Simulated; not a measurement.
# Ca2H2Cl2, a composed functional: a self-consistent calculation at fixed positions

Program: an electronic-structure code (development build), plane waves with its own PAW datasets. The cell is strained, with displaced atoms. It was generated, and needn't be a real material.

## Input

Lengths are in Å, energies in eV and positions fractional. Keys for the starting density, mixing and convergence are left out.

```yaml
crystal:
  lattice:
    - [3.914258, 0.001159, -0.020009]
    - [0.001159, 3.862779, -0.013794]
    - [-0.035648, -0.024575, 6.959805]
  atoms:
    - { symbol: Ca, position: [0.007146, 0.575625, 0.163151] }
    - { symbol: Ca, position: [0.512411, 0.075669, 0.855215] }
    - { symbol: H, position: [0.013939, 0.048545, 0.044984] }
    - { symbol: H, position: [0.520444, 0.512078, 0.042198] }
    - { symbol: Cl, position: [0.029603, 0.568283, 0.6858] }
    - { symbol: Cl, position: [0.483628, 0.941078, 0.344659] }
kpoints:
  mp_grid: { grid: [5, 5, 3], shift: [0.5, 0.5, 0.5] }
magnetization:
  spin_polarized: false
scf:
  occupations: { method: fermi_dirac }
  lower_state_search: "off"
hamiltonian:
  pseudopotentials: { kind: paw }
  xc: { exchange: { rpw86: 0.15, pbe: 0.85 }, correlation: pbesol }
basis:
  ecutwfc: 420
```

## Result

- Free energy: -5856.1762 eV per cell, -976.0294 eV per atom (its zero depends on the PAW datasets)
- Energy extrapolated to zero smearing: -5856.1762 eV per cell
- Valence electrons: 36
- k-points at the start of the run: 38
- Spin: not polarised

Electrons near each atom are the smooth valence density's integral over a sphere (radii in Å: Ca 1.40, H 0.66, Cl 1.28). The spheres may overlap, only waves up to 11 Å⁻¹ are summed, and the values aren't ionic charges.

| Atom | Electrons |
|---|---|
| Ca 1 | 8.57 |
| Ca 2 | 8.41 |
| H 3 | 0.71 |
| H 4 | 0.71 |
| Cl 5 | 6.22 |
| Cl 6 | 6.25 |

Long-wave Fourier components of the smooth valence density, as its integral over the cell times exp(-iG·r), in electrons:

| h k l | d, Å | Re | Im |
|---|---|---|---|
| 0 0 1 | 6.959 | 5.77 | -0.60 |
| 1 0 0 | 3.914 | -0.04 | -1.12 |
| 0 1 0 | 3.863 | 0.05 | 3.48 |
| 0 0 2 | 3.480 | -7.37 | 0.47 |
| 1 0 -1 | 3.427 | 0.43 | 3.64 |
| 1 0 1 | 3.397 | -0.08 | -2.17 |
| 0 1 -1 | 3.388 | -4.52 | -4.27 |
| 0 1 1 | 3.367 | 4.00 | 0.32 |
| 1 1 0 | 2.750 | -12.7 | 5.23 |
| 1 -1 0 | 2.749 | -13.9 | -3.97 |
| 1 0 -2 | 2.614 | -1.31 | 14.4 |
| 0 1 -2 | 2.595 | -2.30 | -14.3 |
| 1 0 2 | 2.587 | -2.59 | -13.2 |
| 0 1 2 | 2.576 | 5.63 | 10.4 |

This state isn't known to be the ground state.
